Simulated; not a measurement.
# NiO, PBEsol with spin-orbit coupling: a self-consistent calculation at fixed positions

Program: an electronic-structure code (development build), plane waves with its own PAW datasets. The cell is strained, with displaced atoms. It was generated, and needn't be a real material.

## Input

Lengths are in Å, energies in eV and positions fractional. Keys for the starting density, mixing and convergence are left out.

```yaml
crystal:
  lattice:
    - [0.004177, 2.055751, 2.052827]
    - [2.069983, -0.009219, 2.066223]
    - [2.032186, 2.031349, 0.028579]
  atoms:
    - { symbol: Ni, position: [0.964438, 0.07732, 0.954641], spin: 2, spin_axis: [0.70722, 0.70693, 0.00995] }
    - { symbol: O, position: [0.493751, 0.467828, 0.560656] }
kpoints:
  mp_grid: { grid: [7, 7, 8], shift: [0.5, 0.5, 0.5] }
magnetization:
  noncollinear: true
  spin_orbit: true
scf:
  occupations: { method: gaussian, width: 0.0218 }
hamiltonian:
  pseudopotentials: { kind: paw_fr }
  xc: pbesol
basis:
  ecutwfc: 420
```

## Result

- Free energy: -6364.3068 eV per cell, -3182.1534 eV per atom (its zero depends on the PAW datasets)
- Energy extrapolated to zero smearing: -6364.3067 eV per cell
- Valence electrons: 24
- k-points at the start of the run: 392
- Spin: spinor wavefunctions
- Total spin moment of the cell: about (0.1, 1.8, -0.2) μB

Electrons near each atom are the smooth valence density's integral over a sphere (radii in Å: Ni 1.38, O 0.95). The spheres may overlap, only waves up to 11 Å⁻¹ are summed, and the values aren't ionic charges. The spin moments are the program's own, under a smooth weight round each atom that overlaps its neighbours', so an atom can show some of a neighbour's spin and they needn't add up to the total.

| Atom | Electrons | Spin moment (x, y, z), μB |
|---|---|---|
| Ni 1 | 18.28 | 0.08, 1.43, -0.20 |
| O 2 | 5.76 | 0.04, 0.60, -0.08 |

Long-wave Fourier components of the smooth valence density, as its integral over the cell times exp(-iG·r), in electrons:

| h k l | d, Å | Re | Im |
|---|---|---|---|
| 0 1 0 | 2.387 | 6.91 | -6.33 |
| 1 1 1 | 2.373 | 8.26 | 0.79 |
| 1 0 0 | 2.367 | 7.92 | 2.50 |
| 0 0 1 | 2.329 | 7.92 | 4.66 |
| 0 1 1 | 2.049 | 13.5 | -2.68 |
| 1 0 1 | 2.048 | 12.3 | 4.20 |
| 1 1 0 | 2.045 | 13.3 | -2.05 |
| 1 2 1 | 1.462 | 8.49 | -3.30 |
| 1 -1 0 | 1.460 | 7.43 | 4.68 |
| 2 1 1 | 1.453 | 9.02 | 1.68 |
| 0 1 -1 | 1.442 | 6.69 | -4.30 |
| 1 1 2 | 1.437 | 8.49 | 1.45 |
| 1 0 -1 | 1.433 | 8.86 | 0.20 |
| 0 2 1 | 1.247 | 3.54 | -3.85 |

This state isn't known to be the ground state.
